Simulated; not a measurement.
# PIn, a composed functional: a self-consistent calculation at fixed positions

Program: an electronic-structure code (development build), plane waves with its own PAW datasets. The system is an isolated atom, molecule or cluster in a periodic box.

## Input

Lengths are in Å, energies in eV and positions fractional. Keys for the starting density, mixing and convergence are left out.

```yaml
crystal:
  lattice:
    - [12.959212, 0.0, 0.0]
    - [0.0, 12.959212, 0.0]
    - [0.0, 0.0, 12.959212]
  atoms:
    - { symbol: P, position: [0.5, 0.5, 0.418352612], spin: 1.0 }
    - { symbol: In, position: [0.5, 0.5, 0.581647388], spin: 1.0 }
kpoints:
  mp_grid: { grid: [1, 1, 1], shift: [0.0, 0.0, 0.0] }
magnetization:
  spin_polarized: true
scf:
  occupations: { method: fermi_dirac }
hamiltonian:
  pseudopotentials: { kind: paw }
  xc: { exchange: r2scan, correlation: pbe }
basis:
  ecutwfc: 500
```

## Result

- Free energy: -6365.8794 eV per cell, -3182.9397 eV per atom (its zero depends on the PAW datasets)
- Energy extrapolated to zero smearing: -6365.8769 eV per cell
- Valence electrons: 18
- k-points at the start of the run: 1 (the crystal's symmetry wasn't imposed)
- Spin: collinear
- Total spin moment of the cell: about 2.0 μB

Electrons near each atom are the smooth valence density's integral over a sphere (radii in Å: P 1.39, In 1.40). The spheres may overlap, only waves up to 11 Å⁻¹ are summed, and the values aren't ionic charges. The spin moments are the program's own, from other spheres that don't overlap.

| Atom | Electrons | Spin moment, μB |
|---|---|---|
| P 1 | 4.39 | 0.47 |
| In 2 | 11.58 | 0.07 |

Long-wave Fourier components of the smooth valence density, as its integral over the cell times exp(-iG·r), in electrons:

| h k l | d, Å | Re | Im |
|---|---|---|---|
| 0 0 1 | 12.959 | -15.0 | 3.61 |
| 0 1 0 | 12.959 | -17.3 | 0.00 |
| 1 0 0 | 12.959 | -17.3 | 0.00 |
| 0 1 1 | 9.164 | 14.4 | -3.56 |
| 0 1 -1 | 9.164 | 14.4 | 3.56 |
| 1 0 1 | 9.164 | 14.4 | -3.56 |
| 1 0 -1 | 9.164 | 14.4 | 3.56 |
| 1 1 0 | 9.164 | 16.7 | 0.00 |
| 1 -1 0 | 9.164 | 16.5 | 0.00 |
| 1 1 1 | 7.482 | -13.9 | 3.51 |
| 1 1 -1 | 7.482 | -13.9 | -3.51 |
| 1 -1 1 | 7.482 | -13.8 | 3.53 |
| 1 -1 -1 | 7.482 | -13.8 | -3.53 |
| 0 0 2 | 6.480 | 7.94 | -5.90 |

This state isn't known to be the ground state.
